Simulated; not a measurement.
# ZnGeS2, a composed functional: a self-consistent calculation at fixed positions

Program: an electronic-structure code (development build), plane waves with its own PAW datasets. The cell is a known structure type with other elements put in, then strained and with its atoms displaced. It was generated, and needn't be a real material.

## Input

Lengths are in Å, energies in eV and positions fractional. Keys for the starting density, mixing and convergence are left out.

```yaml
crystal:
  lattice:
    - [0.001465, 3.331046, 3.331802]
    - [3.327579, 4.7e-05, 3.33322]
    - [3.329513, 3.334398, -0.001887]
  atoms:
    - { symbol: Zn, position: [0.745025, 0.763156, 0.749487] }
    - { symbol: Ge, position: [0.50272, 0.51204, 0.491778] }
    - { symbol: S, position: [0.999684, 0.998544, 0.00228] }
    - { symbol: S, position: [0.248008, 0.251152, 0.247996] }
kpoints:
  mp_grid: { grid: [3, 3, 3], shift: [0, 0, 0] }
magnetization:
  spin_polarized: false
scf:
  occupations: { method: fermi_dirac }
hamiltonian:
  pseudopotentials: { kind: paw }
  xc:
    exchange: pbe
    correlation: pbe
    exx: [{ coeff: 0.241, omega: 0.639 }, { coeff: 0.088 }]
basis:
  ecutwfc: 420
```

## Result

The hybrid ran on the mesh above. Its free energy and density were then corrected to a 5×5×5 mesh, by adding the change that a PBE run showed between the two meshes.

- Free energy: -9417.3400 eV per cell, -2354.3350 eV per atom (its zero depends on the PAW datasets)
- Valence electrons: 38
- k-points at the start of the run: 14
- Spin: not polarised

Electrons near each atom are the smooth valence density's integral over a sphere (radii in Å: Zn 1.40, Ge 1.40, S 1.32). The spheres may overlap, only waves up to 11 Å⁻¹ are summed, and the values aren't ionic charges.

| Atom | Electrons |
|---|---|
| Zn 1 | 10.92 |
| Ge 2 | 12.43 |
| S 3 | 5.03 |
| S 4 | 5.07 |

Long-wave Fourier components of the smooth valence density, as its integral over the cell times exp(-iG·r), in electrons:

| h k l | d, Å | Re | Im |
|---|---|---|---|
| 0 0 1 | 3.849 | -7.12 | 5.18 |
| 1 1 1 | 3.846 | -7.66 | -5.35 |
| 0 1 0 | 3.846 | -6.38 | 6.60 |
| 1 0 0 | 3.844 | -7.41 | 5.98 |
| 1 1 0 | 3.333 | 1.19 | -0.47 |
| 1 0 1 | 3.333 | 1.22 | -0.07 |
| 0 1 1 | 3.328 | 1.25 | 0.43 |
| 0 1 -1 | 2.358 | 18.3 | -1.65 |
| 1 1 2 | 2.356 | 18.4 | -0.22 |
| 2 1 1 | 2.356 | 18.4 | -0.55 |
| 1 0 -1 | 2.355 | 18.3 | -0.33 |
| 1 2 1 | 2.355 | 18.3 | -1.87 |
| 1 -1 0 | 2.354 | 18.3 | 1.32 |
| 1 1 -1 | 2.011 | -6.13 | 6.76 |

This state isn't known to be the ground state.
